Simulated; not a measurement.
# Bi3Se4, r2SCAN with spin-orbit coupling: a self-consistent calculation at fixed positions

Program: an electronic-structure code (development build), plane waves with its own PAW datasets. The cell is strained, with displaced atoms. It was generated, and needn't be a real material.

## Input

Lengths are in Å, energies in eV and positions fractional. Keys for the starting density, mixing and convergence are left out.

```yaml
crystal:
  lattice:
    - [4.186585, 0.011063, 0.029544]
    - [-2.083712, 3.671248, -0.002017]
    - [-1.995819, 1.267062, 13.289921]
  atoms:
    - { symbol: Bi, position: [0.9534, 0.906559, 0.000352] }
    - { symbol: Bi, position: [0.41819, 0.554827, 0.287569] }
    - { symbol: Bi, position: [0.53629, 0.419479, 0.710783] }
    - { symbol: Se, position: [0.109699, 0.836197, 0.419884] }
    - { symbol: Se, position: [0.839141, 0.151991, 0.593025] }
    - { symbol: Se, position: [0.342861, 0.746551, 0.859089] }
    - { symbol: Se, position: [0.723731, 0.305314, 0.150181] }
kpoints:
  mp_grid: { grid: [5, 5, 2], shift: [0.0, 0.0, 0.0] }
magnetization:
  noncollinear: true
  spin_orbit: true
scf:
  occupations: { method: fermi_dirac }
hamiltonian:
  pseudopotentials: { kind: paw_fr }
  xc: r2scan
basis:
  ecutwfc: 500
```

## Result

- Free energy: -59033.0486 eV per cell, -8433.2927 eV per atom (its zero depends on the PAW datasets)
- Energy extrapolated to zero smearing: -59032.9987 eV per cell
- Valence electrons: 109
- k-points at the start of the run: 26
- Spin: spinor wavefunctions, with every site's spin moment under 0.01 μB

Electrons near each atom are the smooth valence density's integral over a sphere (radii in Å: Bi 1.40, Se 1.40). The spheres may overlap, only waves up to 11 Å⁻¹ are summed, and the values aren't ionic charges.

| Atom | Electrons |
|---|---|
| Bi 1 | 12.70 |
| Bi 2 | 12.67 |
| Bi 3 | 12.70 |
| Se 4 | 14.82 |
| Se 5 | 14.87 |
| Se 6 | 14.97 |
| Se 7 | 14.97 |

Long-wave Fourier components of the smooth valence density, as the integral over the cell of the density times exp(-iG·r), in electrons:

| h k l | d, Å | Re | Im |
|---|---|---|---|
| 0 0 1 | 13.299 | -0.18 | 0.45 |
| 0 0 2 | 6.650 | -3.75 | -0.92 |
| 0 0 3 | 4.433 | 2.28 | 2.02 |
| 0 1 0 | 3.659 | -0.36 | 5.02 |
| 1 0 0 | 3.636 | -1.18 | 4.62 |
| 0 1 1 | 3.620 | -2.71 | 10.2 |
| 1 -1 -1 | 3.612 | 7.92 | -0.69 |
| 1 -1 0 | 3.577 | -5.00 | -1.71 |
| 1 0 -1 | 3.577 | -7.48 | 7.45 |
| 0 1 -1 | 3.442 | -1.43 | 0.93 |
| 1 0 1 | 3.442 | -4.27 | -3.38 |
| 1 -1 -2 | 3.401 | -1.93 | -7.23 |
| 0 1 2 | 3.348 | -13.8 | 10.9 |
| 0 0 4 | 3.325 | -14.5 | 4.65 |

This state isn't known to be the ground state.
